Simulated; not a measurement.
# I3Pt3, PBE: a self-consistent calculation at fixed positions

Program: an electronic-structure code (development build), plane waves with its own PAW datasets. The cell is a known structure type with other elements put in, at an estimated volume. It was generated, and needn't be a real material.

## Input

Lengths are in Å, energies in eV and positions fractional. Keys for the starting density, mixing and convergence are left out.

```yaml
crystal:
  lattice:
    - [3.055204, 5.291766, 0.0]
    - [-3.055204, 5.291766, 0.0]
    - [0.0, 0.0, 5.057303]
  atoms:
    - { symbol: I, position: [0.5, 0.5, 0.0] }
    - { symbol: I, position: [0.5, 0.0, 0.0] }
    - { symbol: I, position: [0.0, 0.5, 0.0] }
    - { symbol: Pt, position: [0.0, 0.0, 0.0] }
    - { symbol: Pt, position: [0.3333, 0.3334, 0.5] }
    - { symbol: Pt, position: [0.6666, 0.6667, 0.5] }
kpoints:
  mp_grid: { grid: [4, 4, 4], shift: [0.0, 0.0, 0.0] }
magnetization:
  spin_polarized: false
scf:
  occupations: { method: fermi_dirac, width: 0.0424 }
  lower_state_search: "off"
hamiltonian:
  pseudopotentials: { kind: paw }
  xc: pbe
basis:
  ecutwfc: 420
```

## Result

- Free energy: -60099.4029 eV per cell, -10016.5672 eV per atom (its zero depends on the PAW datasets)
- Energy extrapolated to zero smearing: -60099.3834 eV per cell
- Valence electrons: 105
- k-points at the start of the run: 21
- Spin: not polarised

Electrons near each atom are the smooth valence density's integral over a sphere (radii in Å: I 1.40, Pt 1.40). The spheres may overlap, only waves up to 11 Å⁻¹ are summed, and the values aren't ionic charges.

| Atom | Electrons |
|---|---|
| I 1 | 15.00 |
| I 2 | 15.00 |
| I 3 | 15.00 |
| Pt 4 | 16.68 |
| Pt 5 | 16.65 |
| Pt 6 | 16.65 |

Long-wave Fourier components of the smooth valence density, as its integral over the cell times exp(-iG·r), in electrons:

| h k l | d, Å | Re | Im |
|---|---|---|---|
| 0 1 0 | 5.292 | -13.9 | 0.00 |
| 1 0 0 | 5.292 | -13.9 | 0.00 |
| 1 1 0 | 5.292 | -13.9 | 0.00 |
| 0 0 1 | 5.057 | 26.0 | 0.00 |
| 0 1 1 | 3.656 | 13.7 | 0.00 |
| 0 1 -1 | 3.656 | 13.7 | 0.00 |
| 1 0 1 | 3.656 | 13.7 | 0.00 |
| 1 0 -1 | 3.656 | 13.7 | 0.00 |
| 1 1 1 | 3.656 | 13.7 | 0.00 |
| 1 1 -1 | 3.656 | 13.7 | 0.00 |
| 1 -1 0 | 3.055 | 23.0 | 0.01 |
| 1 2 0 | 3.055 | 23.0 | -0.01 |
| 2 1 0 | 3.055 | 23.0 | 0.01 |
| 0 2 0 | 2.646 | 26.9 | 0.01 |

This state isn't known to be the ground state.
